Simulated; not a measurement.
# Cu6Zr12, PBE: a self-consistent calculation at fixed positions

Program: an electronic-structure code (development build), plane waves with its own PAW datasets. The cell is a slab in vacuum. It was generated, and needn't be a real material.

## Input

Lengths are in Å, energies in eV and positions fractional. Keys for the starting density, mixing and convergence are left out.

```yaml
crystal:
  lattice:
    - [3.255187, 0.0, 0.0]
    - [0.004587, -3.197368, 0.0]
    - [0.0, 0.0, 45.887907]
  atoms:
    - { symbol: Cu, position: [0.106864, 0.078726, 0.018222] }
    - { symbol: Cu, position: [0.674143, 0.580976, 0.143739] }
    - { symbol: Cu, position: [0.052674, 0.051891, 0.261102] }
    - { symbol: Cu, position: [0.59534, 0.698166, 0.387369] }
    - { symbol: Cu, position: [0.144806, 0.099595, 0.499504] }
    - { symbol: Cu, position: [0.549869, 0.59183, 0.623052] }
    - { symbol: Zr, position: [0.619997, 0.604427, 0.061873] }
    - { symbol: Zr, position: [0.139243, 0.987133, 0.172531] }
    - { symbol: Zr, position: [0.454477, 0.600206, 0.292013] }
    - { symbol: Zr, position: [0.967175, 0.107568, 0.42228] }
    - { symbol: Zr, position: [0.615015, 0.648588, 0.53938] }
    - { symbol: Zr, position: [0.974232, 0.133206, 0.669043] }
    - { symbol: Zr, position: [0.137519, 0.082155, 0.101867] }
    - { symbol: Zr, position: [0.565998, 0.495822, 0.228999] }
    - { symbol: Zr, position: [0.146672, 0.039274, 0.349924] }
    - { symbol: Zr, position: [0.540464, 0.610825, 0.465138] }
    - { symbol: Zr, position: [0.987307, 0.052735, 0.588609] }
    - { symbol: Zr, position: [0.564556, 0.593283, 0.717521] }
kpoints:
  mp_grid: { grid: [6, 6, 1], shift: [0.5, 0.5, 0.0] }
magnetization:
  spin_polarized: false
scf:
  occupations: { method: fermi_dirac }
  lower_state_search: "off"
hamiltonian:
  pseudopotentials: { kind: paw }
  xc: pbe
basis:
  ecutwfc: 420
```

## Result

- Free energy: -89953.6272 eV per cell, -4997.4237 eV per atom (its zero depends on the PAW datasets)
- Energy extrapolated to zero smearing: -89953.3345 eV per cell
- Valence electrons: 258
- k-points at the start of the run: 18
- Spin: not polarised

Electrons near each atom are the smooth valence density's integral over a sphere (radii in Å: Cu 1.40, Zr 1.40). The spheres may overlap, only waves up to 11 Å⁻¹ are summed, and the values aren't ionic charges.

| Atom | Electrons |
|---|---|
| Cu 1 | 18.13 |
| Cu 2 | 18.84 |
| Cu 3 | 19.02 |
| Cu 4 | 18.83 |
| Cu 5 | 18.68 |
| Cu 6 | 18.56 |
| Zr 7 | 10.14 |
| Zr 8 | 10.13 |
| Zr 9 | 10.16 |
| Zr 10 | 10.24 |
| Zr 11 | 10.03 |
| Zr 12 | 9.95 |
| Zr 13 | 10.19 |
| Zr 14 | 10.10 |
| Zr 15 | 10.02 |
| Zr 16 | 10.22 |
| Zr 17 | 10.08 |
| Zr 18 | 9.98 |

Long-wave Fourier components of the smooth valence density, as its integral over the cell times exp(-iG·r), in electrons:

| h k l | d, Å | Re | Im |
|---|---|---|---|
| 0 0 1 | 45.888 | -52.2 | -67.3 |
| 0 0 2 | 22.944 | 13.3 | -51.6 |
| 0 0 3 | 15.296 | 12.7 | -12.5 |
| 0 0 4 | 11.472 | -1.95 | 1.43 |
| 0 0 5 | 9.178 | 0.63 | -22.2 |
| 0 0 6 | 7.648 | 3.88 | -1.33 |
| 0 0 7 | 6.555 | 12.5 | 5.27 |
| 0 0 8 | 5.736 | 53.2 | -28.8 |
| 0 0 9 | 5.099 | -45.7 | -34.8 |
| 0 0 10 | 4.589 | 3.97 | -6.64 |
| 0 0 11 | 4.172 | 3.69 | 8.67 |
| 0 0 12 | 3.824 | 5.77 | -3.56 |
| 0 0 13 | 3.530 | 11.0 | -20.8 |
| 0 0 14 | 3.278 | 6.00 | -9.61 |

This state isn't known to be the ground state.
